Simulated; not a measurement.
# V2O2, PBE +U: a self-consistent calculation at fixed positions

Program: an electronic-structure code (development build), plane waves with its own PAW datasets. The cell is a known structure type with other elements put in, at an estimated volume. It was generated, and needn't be a real material.

## Input

Lengths are in Å, energies in eV and positions fractional. Keys for the starting density, mixing and convergence are left out.

```yaml
crystal:
  lattice:
    - [4.31423177, 2.15711589, 2.15711589]
    - [2.15711589, 4.31423177, 2.15711589]
    - [2.15711589, 2.15711589, 4.31423177]
  atoms:
    - { symbol: V, position: [0.0, 0.0, 0.0], spin: 3.0 }
    - { symbol: V, position: [0.5, 0.5, 0.5], spin: -3.0 }
    - { symbol: O, position: [0.25, 0.25, 0.25] }
    - { symbol: O, position: [0.75, 0.75, 0.75] }
kpoints:
  mp_grid: { grid: [7, 7, 7], shift: [0.5, 0.5, 0.5] }
magnetization:
  spin_polarized: true
scf:
  occupations: { method: fermi_dirac }
hamiltonian:
  pseudopotentials: { kind: paw }
  xc: pbe
  hubbard:
    projectors: all-electron-ortho-atomic
    sites: [{ species: V, l: d, u_eff: 4.0 }]
basis:
  ecutwfc: 420
```

## Result

- Free energy: -6957.8552 eV per cell, -1739.4638 eV per atom (its zero depends on the PAW datasets)
- Energy extrapolated to zero smearing: -6957.8552 eV per cell
- Valence electrons: 38
- k-points at the start of the run: 44
- Spin: collinear
- Total spin moment of the cell: about 0.0 μB

Electrons near each atom are the smooth valence density's integral over a sphere (radii in Å: V 1.40, O 0.95). The spheres may overlap, only waves up to 11 Å⁻¹ are summed, and the values aren't ionic charges. The spin moments are the program's own, from other spheres that don't overlap.

| Atom | Electrons | Spin moment, μB |
|---|---|---|
| V 1 | 12.37 | 2.25 |
| V 2 | 12.37 | -2.25 |
| O 3 | 5.79 | 0.00 |
| O 4 | 5.79 | 0.00 |

Long-wave Fourier components of the smooth valence density, as its integral over the cell times exp(-iG·r), in electrons:

| h k l | d, Å | Re | Im |
|---|---|---|---|
| 2 2 2 | 2.491 | 6.76 | 0.00 |
| 1 0 1 | 2.491 | 6.74 | 0.00 |
| 1 1 0 | 2.491 | 6.74 | 0.00 |
| 0 1 1 | 2.491 | 6.74 | 0.00 |
| 2 1 1 | 2.157 | 19.4 | 0.00 |
| 1 1 2 | 2.157 | 19.4 | 0.00 |
| 1 2 1 | 2.157 | 19.4 | 0.00 |
| 3 2 3 | 1.525 | 11.6 | 0.00 |
| 3 3 2 | 1.525 | 11.6 | 0.00 |
| 2 3 3 | 1.525 | 11.6 | 0.00 |
| 0 1 -1 | 1.525 | 11.6 | 0.00 |
| 1 0 -1 | 1.525 | 11.6 | 0.00 |
| 1 -1 0 | 1.525 | 11.6 | 0.00 |
| 4 3 3 | 1.301 | 3.09 | 0.00 |

This state isn't known to be the ground state.
